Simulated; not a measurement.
# Ho4InGe4Cr2, PBE +U: a self-consistent calculation at fixed positions

Program: an electronic-structure code (development build), plane waves with its own PAW datasets. The cell is a known structure type with other elements put in, then strained and with its atoms displaced. It was generated, and needn't be a real material.

## Input

Lengths are in Å, energies in eV and positions fractional. Keys for the starting density, mixing and convergence are left out.

```yaml
crystal:
  lattice:
    - [0.001043, 4.240471, 0.014235]
    - [7.808249, -2.118331, 0.009699]
    - [2.251622, -0.021859, -6.691565]
  atoms:
    - { symbol: Ho, position: [0.414243, 0.800483, 0.416969] }
    - { symbol: Ho, position: [0.577984, 0.189816, 0.61567] }
    - { symbol: Ho, position: [0.352888, 0.6844, 0.948375] }
    - { symbol: Ho, position: [0.690754, 0.320459, 0.060877] }
    - { symbol: In, position: [0.003676, 0.003684, 0.004148] }
    - { symbol: Ge, position: [0.219437, 0.428212, 0.702244] }
    - { symbol: Ge, position: [0.796988, 0.580444, 0.270548] }
    - { symbol: Ge, position: [0.057905, 0.127431, 0.334857] }
    - { symbol: Ge, position: [0.923733, 0.865903, 0.66724] }
    - { symbol: Cr, position: [0.229931, 0.424665, 0.365322] }
    - { symbol: Cr, position: [0.770168, 0.561348, 0.645679] }
kpoints:
  mp_grid: { grid: [5, 3, 3], shift: [0.0, 0.5, 0.0] }
magnetization:
  spin_polarized: false
scf:
  occupations: { method: fermi_dirac, width: 0.0826 }
hamiltonian:
  pseudopotentials: { kind: paw }
  xc: pbe
  hubbard:
    projectors: all-electron-ortho-atomic
    sites:
      - { species: Cr, l: d, u_eff: 2.63 }
      - { species: Ho, l: f, u_eff: 4.78 }
basis:
  ecutwfc: 420
```

## Result

- Free energy: -74789.5176 eV per cell, -6799.0471 eV per atom (its zero depends on the PAW datasets)
- Energy extrapolated to zero smearing: -74789.2958 eV per cell
- Valence electrons: 181
- k-points at the start of the run: 23
- Spin: not polarised

Electrons near each atom are the smooth valence density's integral over a sphere (radii in Å: Ho 1.40, In 1.40, Ge 1.40, Cr 1.40). The spheres may overlap, only waves up to 11 Å⁻¹ are summed, and the values aren't ionic charges.

| Atom | Electrons |
|---|---|
| Ho 1 | 19.00 |
| Ho 2 | 19.00 |
| Ho 3 | 18.97 |
| Ho 4 | 18.96 |
| In 5 | 11.45 |
| Ge 6 | 13.42 |
| Ge 7 | 13.25 |
| Ge 8 | 13.20 |
| Ge 9 | 13.20 |
| Cr 10 | 13.66 |
| Cr 11 | 13.69 |

Eigenvalues of the Hubbard occupation matrices (for one spin):

- Ho 1 4f: 0.01 0.24 0.99 1.00 1.00 1.00 1.00
- Ho 2 4f: 0.01 0.24 0.99 1.00 1.00 1.00 1.00
- Ho 3 4f: 0.01 0.25 1.00 1.00 1.00 1.00 1.00
- Ho 4 4f: 0.01 0.25 1.00 1.00 1.00 1.00 1.00
- Cr 10 3d: 0.33 0.43 0.50 0.68 0.72
- Cr 11 3d: 0.36 0.43 0.51 0.66 0.70

Long-wave Fourier components of the smooth valence density, as its integral over the cell times exp(-iG·r), in electrons:

| h k l | d, Å | Re | Im |
|---|---|---|---|
| 0 1 0 | 7.406 | -20.2 | 0.34 |
| 0 0 1 | 6.696 | -18.3 | 2.00 |
| 0 1 1 | 6.003 | -6.80 | 0.52 |
| 0 1 -1 | 4.331 | 1.51 | -1.17 |
| 1 0 0 | 4.080 | -5.46 | 2.18 |
| 1 -1 0 | 4.074 | -1.36 | 2.81 |
| 0 2 1 | 3.789 | -5.50 | -2.37 |
| 0 2 0 | 3.703 | -10.1 | -0.76 |
| 1 -1 -1 | 3.635 | -10.0 | -1.00 |
| 1 0 1 | 3.616 | 0.76 | -0.27 |
| 0 1 2 | 3.495 | -10.1 | 7.05 |
| 1 0 -1 | 3.365 | 6.33 | 9.29 |
| 0 0 2 | 3.348 | 6.73 | -6.42 |
| 1 -1 1 | 3.344 | 0.95 | -1.93 |

This state isn't known to be the ground state.
